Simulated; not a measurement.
# NbKO3, PBE: a self-consistent calculation at fixed positions

Program: an electronic-structure code (development build), plane waves with its own PAW datasets. The cell is strained, with displaced atoms. It was generated, and needn't be a real material.

## Input

Lengths are in Å, energies in eV and positions fractional. Keys for the starting density, mixing and convergence are left out.

```yaml
crystal:
  lattice:
    - [-2.784738, -0.064894, 2.845081]
    - [-0.019307, -3.964653, 0.070873]
    - [2.817879, -0.037195, 2.878089]
  atoms:
    - { symbol: Nb, position: [0.018448, 0.968632, 0.980116] }
    - { symbol: K, position: [0.530763, 0.48212, 0.532741] }
    - { symbol: O, position: [0.075681, 0.484077, 0.006226] }
    - { symbol: O, position: [0.020738, 0.947734, 0.533584] }
    - { symbol: O, position: [0.518576, 0.964821, 0.947153] }
kpoints:
  mp_grid: { grid: [5, 5, 5], shift: [0.5, 0.5, 0.0] }
magnetization:
  spin_polarized: false
scf:
  occupations: { method: fermi_dirac, width: 0.0413 }
  lower_state_search: "off"
hamiltonian:
  pseudopotentials: { kind: paw }
  xc: pbe
basis:
  ecutwfc: 420
```

## Result

- Free energy: -7796.9012 eV per cell, -1559.3802 eV per atom (its zero depends on the PAW datasets)
- Energy extrapolated to zero smearing: -7796.9012 eV per cell
- Valence electrons: 40
- k-points at the start of the run: 63
- Spin: not polarised

Electrons near each atom are the smooth valence density's integral over a sphere (radii in Å: Nb 1.40, K 1.40, O 0.95). The spheres may overlap, only waves up to 11 Å⁻¹ are summed, and the values aren't ionic charges.

| Atom | Electrons |
|---|---|
| Nb 1 | 12.20 |
| K 2 | 7.97 |
| O 3 | 5.76 |
| O 4 | 5.80 |
| O 5 | 5.77 |

Long-wave Fourier components of the smooth valence density, as the integral over the cell of the density times exp(-iG·r), in electrons:

| h k l | d, Å | Re | Im |
|---|---|---|---|
| 0 0 1 | 4.027 | 7.33 | 4.99 |
| 1 0 0 | 3.979 | 6.81 | -2.22 |
| 0 1 0 | 3.963 | 6.83 | 3.26 |
| 1 0 1 | 2.860 | 6.13 | -3.40 |
| 1 1 0 | 2.854 | 6.89 | 2.15 |
| 0 1 1 | 2.850 | 5.75 | 3.13 |
| 1 0 -1 | 2.801 | 6.42 | -1.75 |
| 0 1 -1 | 2.799 | 6.94 | -1.41 |
| 1 -1 0 | 2.764 | 6.40 | -1.43 |
| 1 1 1 | 2.360 | -9.39 | 2.13 |
| 1 1 -1 | 2.298 | -9.20 | -0.12 |
| 1 -1 1 | 2.281 | -7.91 | 5.25 |
| 1 -1 -1 | 2.276 | -8.77 | 3.27 |
| 0 0 2 | 2.013 | 14.7 | 0.10 |

This state isn't known to be the ground state.
